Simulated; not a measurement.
# B6Tb, PBE: a self-consistent calculation at fixed positions

Program: an electronic-structure code (development build), plane waves with its own PAW datasets. The cell is a known structure type with other elements put in, then strained and with its atoms displaced. It was generated, and needn't be a real material.

## Input

Lengths are in Å, energies in eV and positions fractional. Keys for the starting density, mixing and convergence are left out.

```yaml
crystal:
  lattice:
    - [3.944228, -0.065108, -0.000376]
    - [-0.065108, 3.884329, -0.101456]
    - [-0.000376, -0.101456, 4.054534]
  atoms:
    - { symbol: B, position: [0.198403, 0.509303, 0.493501] }
    - { symbol: B, position: [0.49924, 0.208419, 0.503414] }
    - { symbol: B, position: [0.809315, 0.506904, 0.504479] }
    - { symbol: B, position: [0.49495, 0.796473, 0.50677] }
    - { symbol: B, position: [0.502233, 0.5031, 0.202137] }
    - { symbol: B, position: [0.497314, 0.50948, 0.810862] }
    - { symbol: Tb, position: [0.99098, 0.003656, 0.996939] }
kpoints:
  mp_grid: { grid: [5, 5, 5], shift: [0.0, 0.0, 0.5] }
magnetization:
  spin_polarized: false
scf:
  occupations: { method: fermi_dirac }
  lower_state_search: "off"
hamiltonian:
  pseudopotentials: { kind: paw }
  xc: pbe
basis:
  ecutwfc: 420
```

## Result

- Free energy: -10876.7487 eV per cell, -1553.8212 eV per atom (its zero depends on the PAW datasets)
- Energy extrapolated to zero smearing: -10876.3545 eV per cell
- Valence electrons: 37
- k-points at the start of the run: 63
- Spin: not polarised

Electrons near each atom are the smooth valence density's integral over a sphere (radii in Å: B 1.15, Tb 1.40). The spheres may overlap, only waves up to 11 Å⁻¹ are summed, and the values aren't ionic charges.

| Atom | Electrons |
|---|---|
| B 1 | 4.04 |
| B 2 | 3.94 |
| B 3 | 3.93 |
| B 4 | 4.05 |
| B 5 | 3.91 |
| B 6 | 3.83 |
| Tb 7 | 16.89 |

Long-wave Fourier components of the smooth valence density, as the integral over the cell of the density times exp(-iG·r), in electrons:

| h k l | d, Å | Re | Im |
|---|---|---|---|
| 0 0 1 | 4.051 | 7.29 | 0.32 |
| 1 0 0 | 3.943 | 7.28 | 0.68 |
| 0 1 0 | 3.879 | 7.04 | 0.03 |
| 0 1 -1 | 2.876 | 12.4 | -0.68 |
| 1 0 -1 | 2.827 | 12.0 | 0.55 |
| 1 0 1 | 2.823 | 11.9 | 0.88 |
| 1 -1 0 | 2.812 | 11.9 | 0.96 |
| 0 1 1 | 2.733 | 11.7 | -0.04 |
| 1 1 0 | 2.720 | 11.7 | 0.33 |
| 1 -1 1 | 2.350 | 11.3 | 0.92 |
| 1 1 -1 | 2.298 | 10.8 | 0.11 |
| 1 -1 -1 | 2.272 | 10.8 | 0.63 |
| 1 1 1 | 2.221 | 10.4 | 0.35 |
| 0 0 2 | 2.025 | 9.41 | 0.32 |

This state isn't known to be the ground state. Spin polarisation was switched off, and a magnetic state may lie much lower.
